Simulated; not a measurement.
# Zn11HgP8, r2SCAN: a self-consistent calculation at fixed positions

Program: an electronic-structure code (development build), plane waves with its own PAW datasets. The cell is a crystal's, with a point defect. It was generated, and needn't be a real material.

## Input

Lengths are in Å, energies in eV and positions fractional. Keys for the starting density, mixing and convergence are left out.

```yaml
crystal:
  lattice:
    - [11.102234, -0.05195, -0.069971]
    - [-0.025975, 5.576648, -0.008789]
    - [-0.034985, -0.008789, 5.63722]
  atoms:
    - { symbol: Zn, position: [0.966563, 0.463704, 0.537591] }
    - { symbol: Hg, position: [0.503549, 0.456787, 0.495304] }
    - { symbol: Zn, position: [0.023871, 0.48031, 0.001057] }
    - { symbol: Zn, position: [0.529946, 0.461544, 0.044128] }
    - { symbol: Zn, position: [0.226695, 0.05316, 0.500418] }
    - { symbol: Zn, position: [0.75141, 0.02041, 0.539] }
    - { symbol: Zn, position: [0.997484, 0.979072, 0.496566] }
    - { symbol: Zn, position: [0.486874, 0.018886, 0.505333] }
    - { symbol: Zn, position: [0.231416, 0.004477, 0.992017] }
    - { symbol: Zn, position: [0.713574, 0.956601, 0.012756] }
    - { symbol: Zn, position: [0.246101, 0.483363, 0.03115] }
    - { symbol: Zn, position: [0.772557, 0.499392, 0.998915] }
    - { symbol: P, position: [0.127745, 0.237257, 0.298456] }
    - { symbol: P, position: [0.627757, 0.258321, 0.25272] }
    - { symbol: P, position: [0.086163, 0.752725, 0.740608] }
    - { symbol: P, position: [0.606397, 0.767029, 0.728856] }
    - { symbol: P, position: [0.377109, 0.696277, 0.26513] }
    - { symbol: P, position: [0.873652, 0.673644, 0.244654] }
    - { symbol: P, position: [0.396241, 0.314014, 0.790363] }
    - { symbol: P, position: [0.862323, 0.254933, 0.772195] }
kpoints:
  mp_grid: { grid: [2, 3, 3], shift: [0.5, 0.0, 0.5] }
magnetization:
  spin_polarized: false
scf:
  occupations: { method: methfessel_paxton, width: 0.0911 }
  lower_state_search: "off"
hamiltonian:
  pseudopotentials: { kind: paw }
  xc: r2scan
total_charge: 2
basis:
  ecutwfc: 500
```

## Result

- Free energy: -56493.1926 eV per cell, -2824.6596 eV per atom (its zero depends on the PAW datasets)
- Energy extrapolated to zero smearing: -56493.1916 eV per cell
- Valence electrons: 190
- k-points at the start of the run: 9
- Spin: not polarised

Electrons near each atom are the smooth valence density's integral over a sphere (radii in Å: Zn 1.40, Hg 1.40, P 1.39). The spheres may overlap, only waves up to 11 Å⁻¹ are summed, and the values aren't ionic charges.

| Atom | Electrons |
|---|---|
| Zn 1 | 11.72 |
| Hg 2 | 19.28 |
| Zn 3 | 11.52 |
| Zn 4 | 11.99 |
| Zn 5 | 11.62 |
| Zn 6 | 11.37 |
| Zn 7 | 11.56 |
| Zn 8 | 11.44 |
| Zn 9 | 11.06 |
| Zn 10 | 11.33 |
| Zn 11 | 11.45 |
| Zn 12 | 11.87 |
| P 13 | 5.15 |
| P 14 | 5.25 |
| P 15 | 4.77 |
| P 16 | 4.73 |
| P 17 | 4.61 |
| P 18 | 4.83 |
| P 19 | 4.86 |
| P 20 | 5.02 |

Long-wave Fourier components of the smooth valence density, as its integral over the cell times exp(-iG·r), in electrons:

| h k l | d, Å | Re | Im |
|---|---|---|---|
| 1 0 0 | 11.101 | -5.71 | 3.60 |
| 0 0 1 | 5.637 | -7.26 | -0.54 |
| 0 1 0 | 5.576 | -10.5 | -14.4 |
| 2 0 0 | 5.551 | 9.34 | -8.48 |
| 1 0 -1 | 5.052 | 9.54 | -5.88 |
| 1 -1 0 | 5.002 | 10.2 | -8.20 |
| 1 0 1 | 5.001 | 1.58 | 4.50 |
| 1 1 0 | 4.965 | 0.55 | 1.94 |
| 2 0 -1 | 3.980 | -39.9 | -11.7 |
| 0 1 -1 | 3.971 | -31.8 | 1.19 |
| 0 1 1 | 3.958 | -32.9 | 13.5 |
| 2 -1 0 | 3.953 | -38.0 | -5.98 |
| 2 0 1 | 3.930 | -44.6 | -9.09 |
| 2 1 0 | 3.916 | -38.7 | -13.7 |

This state isn't known to be the ground state.
